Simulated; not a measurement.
# RbO2Nd, PBE +U: a self-consistent calculation at fixed positions

Program: an electronic-structure code (development build), plane waves with its own PAW datasets. The cell is a known structure type with other elements put in, then strained and with its atoms displaced. It was generated, and needn't be a real material.

## Input

Lengths are in Å, energies in eV and positions fractional. Keys for the starting density, mixing and convergence are left out.

```yaml
crystal:
  lattice:
    - [1.689834, 2.912737, -0.01507]
    - [-1.694227, 2.915274, 0.003344]
    - [-0.033167, -1.955403, 6.472008]
  atoms:
    - { symbol: Rb, position: [0.997887, 0.997802, 0.996945] }
    - { symbol: O, position: [0.207892, 0.232236, 0.672126] }
    - { symbol: O, position: [0.772255, 0.771352, 0.332755] }
    - { symbol: Nd, position: [0.498427, 0.519077, 0.506293] }
kpoints:
  mp_grid: { grid: [6, 6, 3], shift: [0.0, 0.5, 0.0] }
magnetization:
  spin_polarized: true
scf:
  occupations: { method: fermi_dirac }
hamiltonian:
  pseudopotentials: { kind: paw }
  xc: pbe
  hubbard:
    projectors: all-electron-ortho-atomic
    sites: [{ species: Nd, l: f, u_eff: 4.54 }]
basis:
  ecutwfc: 420
```

## Result

- Free energy: -11736.6432 eV per cell, -2934.1608 eV per atom (its zero depends on the PAW datasets)
- Energy extrapolated to zero smearing: -11736.6432 eV per cell
- Valence electrons: 35
- k-points at the start of the run: 54
- Spin: collinear
- Total spin moment of the cell: about 3.0 μB

Electrons near each atom are the smooth valence density's integral over a sphere (radii in Å: Rb 1.40, O 0.95, Nd 1.40). The spheres may overlap, only waves up to 11 Å⁻¹ are summed, and the values aren't ionic charges. The spin moments are the program's own, from other spheres that don't overlap.

| Atom | Electrons | Spin moment, μB |
|---|---|---|
| Rb 1 | 7.54 | 0.00 |
| O 2 | 5.78 | -0.02 |
| O 3 | 5.75 | -0.02 |
| Nd 4 | 12.01 | 2.81 |

Eigenvalues of the Hubbard occupation matrices (spin up; spin down):

- Nd 4 4f: 0.00 0.03 0.03 0.05 0.99 1.00 1.00; 0.00 0.01 0.01 0.01 0.02 0.02 0.04

Long-wave Fourier components of the smooth valence density, as its integral over the cell times exp(-iG·r), in electrons:

| h k l | d, Å | Re | Im |
|---|---|---|---|
| 0 0 1 | 6.468 | -9.86 | 0.67 |
| 0 0 2 | 3.234 | 6.55 | -0.25 |
| 0 1 0 | 2.899 | -1.18 | 0.80 |
| 1 0 0 | 2.887 | -0.52 | 0.10 |
| 1 1 -1 | 2.883 | -0.70 | 0.58 |
| 1 0 -1 | 2.809 | 1.51 | -0.37 |
| 0 1 -1 | 2.798 | 1.68 | -0.54 |
| 1 1 0 | 2.788 | 1.48 | -0.98 |
| 0 1 1 | 2.515 | 14.8 | -0.89 |
| 1 1 -2 | 2.502 | 14.5 | 0.32 |
| 1 0 1 | 2.492 | 14.3 | 0.24 |
| 1 0 -2 | 2.348 | 3.57 | 0.02 |
| 0 1 -2 | 2.329 | 3.94 | 0.23 |
| 1 1 1 | 2.326 | 3.70 | 0.98 |

This state isn't known to be the ground state. An open f shell has many self-consistent states, and a run often ends in a higher one.
